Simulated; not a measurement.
# Cu2P4Ho2, PBEsol: a self-consistent calculation at fixed positions

Program: an electronic-structure code (development build), plane waves with its own PAW datasets. The cell is strained, with displaced atoms. It was generated, and needn't be a real material.

## Input

Lengths are in Å, energies in eV and positions fractional. Keys for the starting density, mixing and convergence are left out.

```yaml
crystal:
  lattice:
    - [2.6476, 2.706181, 0.006119]
    - [2.628391, -2.687088, -0.079769]
    - [0.134715, -0.156152, -9.737065]
  atoms:
    - { symbol: Cu, position: [0.269876, 0.227251, 0.511521] }
    - { symbol: Cu, position: [0.735547, 0.724939, 0.494948] }
    - { symbol: P, position: [0.262523, 0.211927, 0.975077] }
    - { symbol: P, position: [0.749756, 0.724051, 0.008366] }
    - { symbol: Ho, position: [0.269965, 0.789382, 0.75187] }
    - { symbol: Ho, position: [0.772454, 0.277024, 0.225171] }
    - { symbol: P, position: [0.31794, 0.776079, 0.322909] }
    - { symbol: P, position: [0.78573, 0.260833, 0.641593] }
kpoints:
  mp_grid: { grid: [5, 5, 2], shift: [0.5, 0.0, 0.5] }
magnetization:
  spin_polarized: false
scf:
  occupations: { method: fermi_dirac }
  lower_state_search: "off"
hamiltonian:
  pseudopotentials: { kind: paw }
  xc: pbesol
total_charge: 1
basis:
  ecutwfc: 420
```

## Result

- Free energy: -38567.5361 eV per cell, -4820.9420 eV per atom (its zero depends on the PAW datasets)
- Energy extrapolated to zero smearing: -38566.8873 eV per cell
- Valence electrons: 99
- k-points at the start of the run: 25
- Spin: not polarised

Electrons near each atom are the smooth valence density's integral over a sphere (radii in Å: Cu 1.40, P 1.39, Ho 1.40). The spheres may overlap, only waves up to 11 Å⁻¹ are summed, and the values aren't ionic charges.

| Atom | Electrons |
|---|---|
| Cu 1 | 18.82 |
| Cu 2 | 18.83 |
| P 3 | 4.24 |
| P 4 | 4.26 |
| Ho 5 | 18.95 |
| Ho 6 | 18.97 |
| P 7 | 4.50 |
| P 8 | 4.79 |

Long-wave Fourier components of the smooth valence density, as its integral over the cell times exp(-iG·r), in electrons:

| h k l | d, Å | Re | Im |
|---|---|---|---|
| 0 0 1 | 9.730 | -29.4 | 0.91 |
| 0 0 2 | 4.865 | 3.70 | -6.24 |
| 1 0 0 | 3.785 | -3.92 | 0.21 |
| 0 1 0 | 3.755 | 1.41 | -0.29 |
| 0 1 1 | 3.554 | -23.1 | 4.49 |
| 1 0 -1 | 3.530 | -24.3 | 4.32 |
| 1 0 1 | 3.525 | 31.4 | -1.16 |
| 0 1 -1 | 3.455 | 22.7 | -7.61 |
| 0 0 3 | 3.244 | -29.0 | 2.29 |
| 0 1 2 | 3.035 | -11.3 | -0.05 |
| 1 0 -2 | 2.991 | -8.03 | 3.01 |
| 1 0 2 | 2.984 | 2.06 | 0.07 |
| 0 1 -2 | 2.914 | 8.02 | -1.67 |
| 1 -1 0 | 2.696 | 2.08 | -6.55 |

This state isn't known to be the ground state.
